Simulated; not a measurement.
# SAg, r2SCAN: a self-consistent calculation at fixed positions

Program: an electronic-structure code (development build), plane waves with its own PAW datasets. The system is an isolated atom, molecule or cluster in a periodic box.

## Input

Lengths are in Å, energies in eV and positions fractional. Keys for the starting density, mixing and convergence are left out.

```yaml
crystal:
  lattice:
    - [10.037398, 0.0, 0.0]
    - [0.0, 12.030342, 0.0]
    - [0.0, 0.0, 12.566248]
  atoms:
    - { symbol: S, position: [0.968909, 0.446574, 0.357564] }
    - { symbol: Ag, position: [0.848042, 0.236485, 0.459077] }
kpoints:
  mp_grid: { grid: [1, 1, 1], shift: [0.0, 0.0, 0.0] }
magnetization:
  spin_polarized: false
scf:
  occupations: { method: gaussian, width: 0.0223 }
  lower_state_search: "off"
hamiltonian:
  pseudopotentials: { kind: paw }
  xc: r2scan
basis:
  ecutwfc: 500
```

## Result

- Free energy: -8504.5704 eV per cell, -4252.2852 eV per atom (its zero depends on the PAW datasets)
- Energy extrapolated to zero smearing: -8504.5604 eV per cell
- Valence electrons: 25
- k-points at the start of the run: 1
- Spin: not polarised

Electrons near each atom are the smooth valence density's integral over a sphere (radii in Å: S 1.32, Ag 1.40). The spheres may overlap, only waves up to 11 Å⁻¹ are summed, and the values aren't ionic charges.

| Atom | Electrons |
|---|---|
| S 1 | 4.83 |
| Ag 2 | 17.72 |

Long-wave Fourier components of the smooth valence density, as its integral over the cell times exp(-iG·r), in electrons:

| h k l | d, Å | Re | Im |
|---|---|---|---|
| 0 0 1 | 12.566 | -21.4 | -9.34 |
| 0 1 0 | 12.030 | -4.18 | -20.1 |
| 1 0 0 | 10.037 | 16.1 | 15.8 |
| 0 1 1 | 8.690 | -4.03 | 22.0 |
| 0 1 -1 | 8.690 | 7.96 | 14.5 |
| 1 0 1 | 7.843 | -8.71 | -21.3 |
| 1 0 -1 | 7.843 | -17.7 | -7.67 |
| 1 1 0 | 7.707 | 10.3 | -11.8 |
| 1 -1 0 | 7.707 | -18.8 | 12.0 |
| 1 1 1 | 6.570 | -15.7 | 9.82 |
| 1 1 -1 | 6.570 | -7.06 | 10.4 |
| 1 -1 1 | 6.570 | 19.2 | -3.75 |
| 1 -1 -1 | 6.570 | 12.5 | -18.4 |
| 0 0 2 | 6.283 | 13.6 | 13.4 |

This state isn't known to be the ground state.
